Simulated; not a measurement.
# O6Bi2Ag2, a composed functional: a self-consistent calculation at fixed positions

Program: an electronic-structure code (development build), plane waves with its own PAW datasets. The cell is a known structure type with other elements put in, at an estimated volume, with no exact symmetry. It was generated, and needn't be a real material.

## Input

Lengths are in Å, energies in eV and positions fractional. Keys for the starting density, mixing and convergence are left out.

```yaml
crystal:
  lattice:
    - [5.72198145, 0.00166355, -0.00437046]
    - [-2.85954974, 4.96648173, 0.00461954]
    - [-0.00512271, -3.30886145, 5.45423624]
  atoms:
    - { symbol: O, position: [0.571945, 0.501533, 0.781434] }
    - { symbol: O, position: [0.250714, 0.858254, 0.808791] }
    - { symbol: O, position: [0.964541, 0.27137, 0.789696] }
    - { symbol: O, position: [0.513194, 0.522808, 0.210882] }
    - { symbol: O, position: [0.744204, 0.221652, 0.282449] }
    - { symbol: O, position: [0.061747, 0.800619, 0.224718] }
    - { symbol: Bi, position: [0.374012, 0.701505, 0.017444] }
    - { symbol: Bi, position: [0.660211, 0.328352, 0.967915] }
    - { symbol: Ag, position: [0.135886, 0.261746, 0.376058] }
    - { symbol: Ag, position: [0.887566, 0.732491, 0.634583] }
kpoints:
  mp_grid: { grid: [4, 4, 4], shift: [0.5, 0.5, 0.0] }
magnetization:
  spin_polarized: false
scf:
  occupations: { method: fermi_dirac, width: 0.1092 }
  lower_state_search: "off"
hamiltonian:
  pseudopotentials: { kind: paw }
  xc: { exchange: pbe, correlation: lyp }
basis:
  ecutwfc: 420
```

## Result

- Free energy: -43334.7590 eV per cell, -4333.4759 eV per atom (its zero depends on the PAW datasets)
- Energy extrapolated to zero smearing: -43334.7036 eV per cell
- Valence electrons: 104
- k-points at the start of the run: 32
- Spin: not polarised

Electrons near each atom are the smooth valence density's integral over a sphere (radii in Å: O 0.95, Bi 1.40, Ag 1.40). The spheres may overlap, only waves up to 11 Å⁻¹ are summed, and the values aren't ionic charges.

| Atom | Electrons |
|---|---|
| O 1 | 5.69 |
| O 2 | 5.65 |
| O 3 | 5.58 |
| O 4 | 5.68 |
| O 5 | 5.50 |
| O 6 | 5.54 |
| Bi 7 | 12.82 |
| Bi 8 | 13.11 |
| Ag 9 | 17.89 |
| Ag 10 | 18.05 |

Long-wave Fourier components of the smooth valence density, as its integral over the cell times exp(-iG·r), in electrons:

| h k l | d, Å | Re | Im |
|---|---|---|---|
| 0 0 1 | 5.456 | 6.03 | 1.41 |
| 0 1 -1 | 4.752 | 10.3 | 5.45 |
| 1 -1 0 | 4.747 | 7.94 | -6.63 |
| 1 0 0 | 4.745 | 8.73 | 1.74 |
| 0 1 0 | 4.248 | -16.0 | 0.15 |
| 1 0 -1 | 4.243 | -14.6 | -1.70 |
| 1 -1 1 | 4.237 | -5.62 | -2.61 |
| 1 -1 -1 | 3.159 | -31.6 | 1.49 |
| 0 1 -2 | 3.157 | -34.8 | -1.41 |
| 1 0 1 | 3.155 | -33.6 | 2.11 |
| 1 1 -1 | 2.867 | 29.4 | -2.88 |
| 1 -2 1 | 2.865 | 27.0 | -2.82 |
| 2 -1 0 | 2.861 | 23.9 | -3.39 |
| 0 1 1 | 2.735 | -18.4 | 1.98 |

This state isn't known to be the ground state.
